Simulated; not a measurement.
# P16W8, r2SCAN: a self-consistent calculation at fixed positions

Program: an electronic-structure code (development build), plane waves with its own PAW datasets. The cell is strained, with displaced atoms. It was generated, and needn't be a real material.

## Input

Lengths are in Å, energies in eV and positions fractional. Keys for the starting density, mixing and convergence are left out.

```yaml
crystal:
  lattice:
    - [6.161856, -0.00614, -0.002326]
    - [1.547704, -5.443926, -4.849627]
    - [-1.54405, 5.444472, -4.849077]
  atoms:
    - { symbol: P, position: [0.215421, 0.505609, 0.38691] }
    - { symbol: P, position: [0.233824, 0.003266, 0.863102] }
    - { symbol: P, position: [0.716646, 0.49644, 0.402413] }
    - { symbol: P, position: [0.724795, 0.012103, 0.869307] }
    - { symbol: P, position: [0.267034, 0.113366, 0.252638] }
    - { symbol: P, position: [0.296818, 0.592766, 0.770305] }
    - { symbol: P, position: [0.801022, 0.121815, 0.258375] }
    - { symbol: P, position: [0.77731, 0.612474, 0.769336] }
    - { symbol: P, position: [0.174733, 0.787982, 0.371161] }
    - { symbol: P, position: [0.118708, 0.293983, 0.918979] }
    - { symbol: P, position: [0.654269, 0.82194, 0.401768] }
    - { symbol: P, position: [0.6241, 0.30214, 0.910211] }
    - { symbol: P, position: [0.348474, 0.664689, 0.040531] }
    - { symbol: P, position: [0.337483, 0.161499, 0.564617] }
    - { symbol: P, position: [0.878665, 0.621246, 0.026375] }
    - { symbol: P, position: [0.852799, 0.147835, 0.545635] }
    - { symbol: W, position: [0.034076, 0.91619, 0.10129] }
    - { symbol: W, position: [0.995986, 0.40327, 0.58531] }
    - { symbol: W, position: [0.509652, 0.919103, 0.084308] }
    - { symbol: W, position: [0.563376, 0.395776, 0.605382] }
    - { symbol: W, position: [0.492693, 0.345522, 0.183976] }
    - { symbol: W, position: [0.438365, 0.848205, 0.680939] }
    - { symbol: W, position: [0.938603, 0.363961, 0.153496] }
    - { symbol: W, position: [0.933644, 0.847904, 0.667692] }
kpoints:
  mp_grid: { grid: [3, 3, 3], shift: [0.0, 0.5, 0.5] }
magnetization:
  spin_polarized: false
scf:
  occupations: { method: fermi_dirac }
  lower_state_search: "off"
hamiltonian:
  pseudopotentials: { kind: paw }
  xc: r2scan
basis:
  ecutwfc: 500
```

## Result

- Free energy: -95322.0416 eV per cell, -3971.7517 eV per atom (its zero depends on the PAW datasets)
- Energy extrapolated to zero smearing: -95321.9406 eV per cell
- Valence electrons: 192
- k-points at the start of the run: 14
- Spin: not polarised

Electrons near each atom are the smooth valence density's integral over a sphere (radii in Å: P 1.39, W 1.40). The spheres may overlap, only waves up to 11 Å⁻¹ are summed, and the values aren't ionic charges.

| Atom | Electrons |
|---|---|
| P 1 | 5.29 |
| P 2 | 6.02 |
| P 3 | 6.21 |
| P 4 | 5.60 |
| P 5 | 5.40 |
| P 6 | 5.37 |
| P 7 | 5.69 |
| P 8 | 5.88 |
| P 9 | 5.07 |
| P 10 | 5.18 |
| P 11 | 4.83 |
| P 12 | 5.34 |
| P 13 | 5.37 |
| P 14 | 4.98 |
| P 15 | 5.52 |
| P 16 | 5.52 |
| W 17 | 13.28 |
| W 18 | 13.51 |
| W 19 | 13.19 |
| W 20 | 13.37 |
| W 21 | 13.07 |
| W 22 | 13.09 |
| W 23 | 13.32 |
| W 24 | 12.93 |

Long-wave Fourier components of the smooth valence density, as its integral over the cell times exp(-iG·r), in electrons:

| h k l | d, Å | Re | Im |
|---|---|---|---|
| 0 0 1 | 7.242 | 1.88 | 1.75 |
| 0 1 0 | 7.241 | 0.08 | -3.29 |
| 1 0 0 | 5.926 | 0.37 | 6.45 |
| 0 1 -1 | 5.443 | 32.3 | 2.89 |
| 1 1 0 | 5.062 | 5.02 | -7.25 |
| 1 0 -1 | 5.059 | 1.04 | -2.31 |
| 0 1 1 | 4.849 | 0.47 | 4.55 |
| 1 1 -1 | 4.702 | -2.06 | 1.99 |
| 1 0 1 | 4.225 | -2.75 | -5.16 |
| 1 -1 0 | 4.223 | -8.32 | -6.91 |
| 1 1 1 | 3.754 | 0.70 | -3.98 |
| 1 -1 -1 | 3.752 | -0.69 | -1.60 |
| 0 0 2 | 3.621 | -3.64 | -46.8 |
| 0 2 0 | 3.620 | 5.21 | 52.7 |

This state isn't known to be the ground state.
